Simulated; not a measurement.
# P2Ga2Ba, HSE06: a self-consistent calculation at fixed positions

Program: an electronic-structure code (development build), plane waves with its own PAW datasets. The cell is a known structure type with other elements put in, at an estimated volume. It was generated, and needn't be a real material.

## Input

Lengths are in Å, energies in eV and positions fractional. Keys for the starting density, mixing and convergence are left out.

```yaml
crystal:
  lattice:
    - [0.0, 4.091668, 0.0]
    - [4.091668, 0.0, 0.0]
    - [2.045834, 2.045834, -6.51805]
  atoms:
    - { symbol: P, position: [0.3523, 0.3523, 0.2954] }
    - { symbol: P, position: [0.6477, 0.6477, 0.7046] }
    - { symbol: Ga, position: [0.75, 0.25, 0.5] }
    - { symbol: Ga, position: [0.25, 0.75, 0.5] }
    - { symbol: Ba, position: [0.0, 0.0, 0.0] }
kpoints:
  mp_grid: { grid: [3, 3, 2], shift: [0, 0, 0] }
magnetization:
  spin_polarized: false
scf:
  occupations: { method: fermi_dirac, width: 0.0678 }
hamiltonian:
  pseudopotentials: { kind: paw }
  xc: hse06
basis:
  ecutwfc: 420
```

## Result

The hybrid ran on the mesh above. Its free energy and density were then corrected to a 5×5×3 mesh, by adding the change that a PBE run showed between the two meshes.

- Free energy: -15035.4876 eV per cell, -3007.0975 eV per atom (its zero depends on the PAW datasets)
- Valence electrons: 46
- k-points at the start of the run: 8
- Spin: not polarised

Electrons near each atom are the smooth valence density's integral over a sphere (radii in Å: P 1.39, Ga 1.40, Ba 1.40). The spheres may overlap, only waves up to 11 Å⁻¹ are summed, and the values aren't ionic charges.

| Atom | Electrons |
|---|---|
| P 1 | 4.62 |
| P 2 | 4.62 |
| Ga 3 | 12.26 |
| Ga 4 | 12.26 |
| Ba 5 | 7.36 |

Long-wave Fourier components of the smooth valence density, as the integral over the cell of the density times exp(-iG·r), in electrons:

| h k l | d, Å | Re | Im |
|---|---|---|---|
| 0 0 1 | 6.518 | -18.3 | 0.00 |
| 0 1 0 | 3.904 | 1.60 | 0.00 |
| 0 1 1 | 3.904 | 1.61 | 0.00 |
| 1 0 0 | 3.904 | 1.60 | 0.00 |
| 1 0 1 | 3.904 | 1.61 | 0.00 |
| 0 0 2 | 3.259 | 19.2 | 0.00 |
| 0 1 2 | 2.979 | 6.68 | 0.00 |
| 0 1 -1 | 2.979 | 6.67 | 0.00 |
| 1 0 2 | 2.979 | 6.68 | 0.00 |
| 1 0 -1 | 2.979 | 6.67 | 0.00 |
| 1 1 1 | 2.893 | -11.4 | 0.00 |
| 1 -1 0 | 2.893 | -11.4 | 0.00 |
| 1 1 0 | 2.644 | 18.8 | 0.00 |
| 1 1 2 | 2.644 | 18.8 | 0.00 |

This state isn't known to be the ground state.
